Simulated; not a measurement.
# Ca2Ni2N2, HSE06: a self-consistent calculation at fixed positions

Program: an electronic-structure code (development build), plane waves with its own PAW datasets. The cell matches entry 1005001 of the Crystallography Open Database, at 1.013 times its volume per atom.

## Input

Lengths are in Å, energies in eV and positions fractional. Keys for the starting density, mixing and convergence are left out.

```yaml
crystal:
  lattice:
    - [3.595827, 0.0, 0.0]
    - [0.0, 3.595827, 0.0]
    - [0.0, 0.0, 7.03882]
  atoms:
    - { symbol: Ca, position: [0.0, 0.0, 0.25] }
    - { symbol: Ca, position: [0.0, 0.0, 0.75] }
    - { symbol: Ni, position: [0.5, 0.5, 0.0], spin: 2.0 }
    - { symbol: Ni, position: [0.5, 0.5, 0.5], spin: 2.0 }
    - { symbol: "N", position: [0.0, 0.5, 0.0] }
    - { symbol: "N", position: [0.5, 0.0, 0.5] }
kpoints:
  mp_grid: { grid: [5, 5, 3], shift: [0, 0, 0] }
magnetization:
  spin_polarized: true
scf:
  occupations: { method: fermi_dirac }
hamiltonian:
  pseudopotentials: { kind: paw }
  xc: hse06
basis:
  ecutwfc: 420
```

## Result

- Free energy: -16082.2678 eV per cell, -2680.3780 eV per atom (its zero depends on the PAW datasets)
- Energy extrapolated to zero smearing: -16082.2577 eV per cell
- Valence electrons: 66
- k-points at the start of the run: 12
- Spin: collinear
- Total spin moment of the cell: about 2.0 μB

Electrons near each atom are the smooth valence density's integral over a sphere (radii in Å: Ca 1.40, Ni 1.38, N 1.02). The spheres may overlap, only waves up to 11 Å⁻¹ are summed, and the values aren't ionic charges. The spin moments are the program's own, from other spheres that don't overlap.

| Atom | Electrons | Spin moment, μB |
|---|---|---|
| Ca 1 | 8.58 | -0.01 |
| Ca 2 | 8.58 | -0.01 |
| Ni 3 | 18.32 | 0.82 |
| Ni 4 | 18.32 | 0.82 |
| N 5 | 4.99 | 0.25 |
| N 6 | 4.99 | 0.25 |

Long-wave Fourier components of the smooth valence density, as its integral over the cell times exp(-iG·r), in electrons:

| h k l | d, Å | Re | Im |
|---|---|---|---|
| 0 1 0 | 3.596 | -16.5 | 0.00 |
| 1 0 0 | 3.596 | -16.5 | 0.00 |
| 0 0 2 | 3.519 | 24.2 | 0.00 |
| 0 1 1 | 3.202 | -7.30 | 0.00 |
| 0 1 -1 | 3.202 | -7.30 | 0.00 |
| 1 0 1 | 3.202 | 7.30 | 0.00 |
| 1 0 -1 | 3.202 | 7.30 | 0.00 |
| 1 1 0 | 2.543 | 28.8 | 0.00 |
| 1 -1 0 | 2.543 | 28.8 | 0.00 |
| 0 1 2 | 2.515 | -34.2 | 0.00 |
| 0 1 -2 | 2.515 | -34.2 | 0.00 |
| 1 0 2 | 2.515 | -34.2 | 0.00 |
| 1 0 -2 | 2.515 | -34.2 | 0.00 |
| 1 1 2 | 2.061 | 9.66 | 0.00 |

This state isn't known to be the ground state.
